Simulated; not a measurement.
# B2Pd6Nd, a composed functional +U: a self-consistent calculation at fixed positions

Program: an electronic-structure code (development build), plane waves with its own PAW datasets. The cell is a crystal's, with a point defect. It was generated, and needn't be a real material.

## Input

Lengths are in Å, energies in eV and positions fractional. Keys for the starting density, mixing and convergence are left out.

```yaml
crystal:
  lattice:
    - [4.224769, 0.009719, -4.226929]
    - [0.020206, 4.225779, 0.010487]
    - [4.265602, 0.030693, 4.267762]
  atoms:
    - { symbol: B, position: [0.994232, 0.504525, 0.493834] }
    - { symbol: B, position: [0.499295, 0.515638, 0.998925] }
    - { symbol: Pd, position: [0.235942, 0.500617, 0.749767] }
    - { symbol: Pd, position: [0.746421, 0.500698, 0.248391] }
    - { symbol: Pd, position: [0.997943, 0.989975, 0.49569] }
    - { symbol: Pd, position: [0.489456, 0.988605, 0.995586] }
    - { symbol: Pd, position: [0.250562, 0.515695, 0.253178] }
    - { symbol: Pd, position: [0.749298, 0.501261, 0.749837] }
    - { symbol: Nd, position: [0.504648, 0.995417, 0.494661] }
kpoints:
  mp_grid: { grid: [3, 4, 3], shift: [0.5, 0.0, 0.5] }
magnetization:
  spin_polarized: false
scf:
  occupations: { method: fermi_dirac }
hamiltonian:
  pseudopotentials: { kind: paw }
  xc: { exchange: { b88: 0.83, rpbe: 0.17 }, correlation: pbe }
  hubbard:
    projectors: all-electron-ortho-atomic
    sites:
      - { species: Nd, l: f, u_eff: 6.52 }
      - { species: Pd, l: d, u_eff: 3.51 }
basis:
  ecutwfc: 420
```

## Result

- Free energy: -49592.6130 eV per cell, -5510.2903 eV per atom (its zero depends on the PAW datasets)
- Energy extrapolated to zero smearing: -49592.5421 eV per cell
- Valence electrons: 128
- k-points at the start of the run: 19
- Spin: not polarised

Electrons near each atom are the smooth valence density's integral over a sphere (radii in Å: B 1.15, Pd 1.40, Nd 1.40). The spheres may overlap, only waves up to 11 Å⁻¹ are summed, and the values aren't ionic charges.

| Atom | Electrons |
|---|---|
| B 1 | 3.17 |
| B 2 | 3.13 |
| Pd 3 | 17.43 |
| Pd 4 | 17.50 |
| Pd 5 | 17.50 |
| Pd 6 | 17.49 |
| Pd 7 | 17.48 |
| Pd 8 | 17.47 |
| Nd 9 | 11.67 |

Eigenvalues of the Hubbard occupation matrices (for one spin):

- Pd 3 4d: 0.90 0.92 0.92 0.97 0.98
- Pd 4 4d: 0.90 0.92 0.92 0.97 0.97
- Pd 5 4d: 0.90 0.91 0.92 0.97 0.98
- Pd 6 4d: 0.90 0.91 0.92 0.97 0.98
- Pd 7 4d: 0.90 0.92 0.92 0.97 0.97
- Pd 8 4d: 0.90 0.92 0.92 0.97 0.97
- Nd 9 4f: 0.01 0.01 0.01 0.01 0.01 0.81 0.98

Long-wave Fourier components of the smooth valence density, as its integral over the cell times exp(-iG·r), in electrons:

| h k l | d, Å | Re | Im |
|---|---|---|---|
| 0 0 1 | 6.034 | -11.3 | -0.43 |
| 1 0 0 | 5.976 | -10.1 | -0.39 |
| 1 0 -1 | 4.247 | -23.2 | -2.06 |
| 1 0 1 | 4.245 | -23.2 | -0.03 |
| 0 1 0 | 4.226 | -23.2 | 4.12 |
| 0 1 1 | 3.478 | -6.27 | -0.29 |
| 1 1 0 | 3.456 | -7.08 | -1.07 |
| 1 -1 0 | 3.445 | -9.46 | -0.15 |
| 0 1 -1 | 3.445 | -8.55 | 0.25 |
| 0 0 2 | 3.017 | -14.2 | 2.02 |
| 1 1 1 | 3.009 | -14.0 | -5.78 |
| 1 -1 -1 | 3.003 | -14.1 | 0.65 |
| 1 1 -1 | 2.988 | -14.0 | -0.21 |
| 2 0 0 | 2.988 | -14.0 | -1.05 |

This state isn't known to be the ground state.
